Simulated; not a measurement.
# NCH, a composed functional: a self-consistent calculation at fixed positions

Program: an electronic-structure code (development build), plane waves with its own PAW datasets. The system is an isolated atom, molecule or cluster in a periodic box.

## Input

Lengths are in Å, energies in eV and positions fractional. Keys for the starting density, mixing and convergence are left out.

```yaml
crystal:
  lattice:
    - [12.022321, 0.0, 0.0]
    - [0.0, 12.588746, 0.0]
    - [0.0, 0.0, 13.790278]
  atoms:
    - { symbol: "N", position: [0.512428191, 0.465633721, 0.574936415] }
    - { symbol: C, position: [0.498071189, 0.498076985, 0.486961214] }
    - { symbol: H, position: [0.487571809, 0.534366279, 0.425063585] }
kpoints:
  mp_grid: { grid: [1, 1, 1], shift: [0.0, 0.0, 0.0] }
magnetization:
  spin_polarized: false
scf:
  occupations: { method: fixed }
  lower_state_search: "off"
hamiltonian:
  pseudopotentials: { kind: paw }
  xc: { exchange: r2scan, correlation: pbesol }
basis:
  ecutwfc: 500
```

## Result

- Free energy: -651.9875 eV per cell, -217.3292 eV per atom (its zero depends on the PAW datasets)
- Valence electrons: 10
- k-points at the start of the run: 1
- Spin: not polarised

Electrons near each atom are the smooth valence density's integral over a sphere (radii in Å: N 1.02, C 1.06, H 0.66). The spheres may overlap, only waves up to 11 Å⁻¹ are summed, and the values aren't ionic charges.

| Atom | Electrons |
|---|---|
| N 1 | 4.90 |
| C 2 | 4.42 |
| H 3 | 0.98 |

Long-wave Fourier components of the smooth valence density, as its integral over the cell times exp(-iG·r), in electrons:

| h k l | d, Å | Re | Im |
|---|---|---|---|
| 0 0 1 | 13.790 | -9.10 | 1.69 |
| 0 1 0 | 12.589 | -9.56 | -0.99 |
| 1 0 0 | 12.022 | -9.66 | 0.30 |
| 0 1 1 | 9.297 | 9.26 | -0.73 |
| 0 1 -1 | 9.297 | 8.15 | 2.45 |
| 1 0 1 | 9.062 | 8.58 | -1.88 |
| 1 0 -1 | 9.062 | 8.99 | 1.37 |
| 1 1 0 | 8.694 | 9.33 | 0.68 |
| 1 -1 0 | 8.694 | 9.14 | -1.23 |
| 1 1 1 | 7.355 | -8.83 | 0.97 |
| 1 1 -1 | 7.355 | -8.15 | -2.16 |
| 1 -1 1 | 7.355 | -7.60 | 2.57 |
| 1 -1 -1 | 7.355 | -9.06 | -0.43 |
| 0 0 2 | 6.895 | 6.74 | -2.72 |

This state isn't known to be the ground state.
